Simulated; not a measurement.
# Yb2Pb4, PBE: a self-consistent calculation at fixed positions

Program: an electronic-structure code (development build), plane waves with its own PAW datasets. The cell is a known structure type with other elements put in, then strained and with its atoms displaced. It was generated, and needn't be a real material.

## Input

Lengths are in Å, energies in eV and positions fractional. Keys for the starting density, mixing and convergence are left out.

```yaml
crystal:
  lattice:
    - [-3.533447, 3.512909, 3.22215]
    - [3.378568, -3.487792, 3.010707]
    - [3.53407, 3.488414, -3.192645]
  atoms:
    - { symbol: Yb, position: [0.271006, 0.236421, 0.001637] }
    - { symbol: Yb, position: [0.788944, 0.77143, 0.024951] }
    - { symbol: Pb, position: [0.622498, 0.111458, 0.850242] }
    - { symbol: Pb, position: [0.138163, 0.325008, 0.498383] }
    - { symbol: Pb, position: [0.328448, 0.784339, 0.169734] }
    - { symbol: Pb, position: [0.830844, 0.661732, 0.519242] }
kpoints:
  mp_grid: { grid: [4, 4, 4], shift: [0.5, 0.0, 0.0] }
magnetization:
  spin_polarized: false
scf:
  occupations: { method: fermi_dirac }
  lower_state_search: "off"
hamiltonian:
  pseudopotentials: { kind: paw }
  xc: pbe
basis:
  ecutwfc: 420
```

## Result

- Free energy: -75214.3590 eV per cell, -12535.7265 eV per atom (its zero depends on the PAW datasets)
- Energy extrapolated to zero smearing: -75214.2604 eV per cell
- Valence electrons: 104
- k-points at the start of the run: 32
- Spin: not polarised

Electrons near each atom are the smooth valence density's integral over a sphere (radii in Å: Yb 1.40, Pb 1.40). The spheres may overlap, only waves up to 11 Å⁻¹ are summed, and the values aren't ionic charges.

| Atom | Electrons |
|---|---|
| Yb 1 | 22.37 |
| Yb 2 | 22.34 |
| Pb 3 | 12.19 |
| Pb 4 | 12.14 |
| Pb 5 | 12.17 |
| Pb 6 | 12.19 |

Long-wave Fourier components of the smooth valence density, as its integral over the cell times exp(-iG·r), in electrons:

| h k l | d, Å | Re | Im |
|---|---|---|---|
| 0 0 1 | 4.918 | 30.6 | -2.93 |
| 1 -1 0 | 4.915 | 28.5 | -2.42 |
| 1 0 -1 | 4.747 | -4.23 | -0.02 |
| 1 0 0 | 4.672 | 1.59 | -1.20 |
| 0 1 -1 | 4.634 | 4.27 | -2.36 |
| 0 1 0 | 4.511 | 4.35 | 2.90 |
| 1 -1 1 | 3.501 | 20.6 | -6.91 |
| 1 -1 -1 | 3.453 | 16.1 | -2.55 |
| 1 1 -1 | 3.113 | -4.70 | 15.3 |
| 2 -1 -1 | 2.829 | -19.3 | -2.46 |
| 2 -1 0 | 2.825 | 23.2 | 1.94 |
| 1 0 -2 | 2.821 | 16.5 | 5.14 |
| 0 1 -2 | 2.809 | -21.8 | -7.54 |
| 1 0 1 | 2.774 | -18.2 | -2.69 |

This state isn't known to be the ground state.
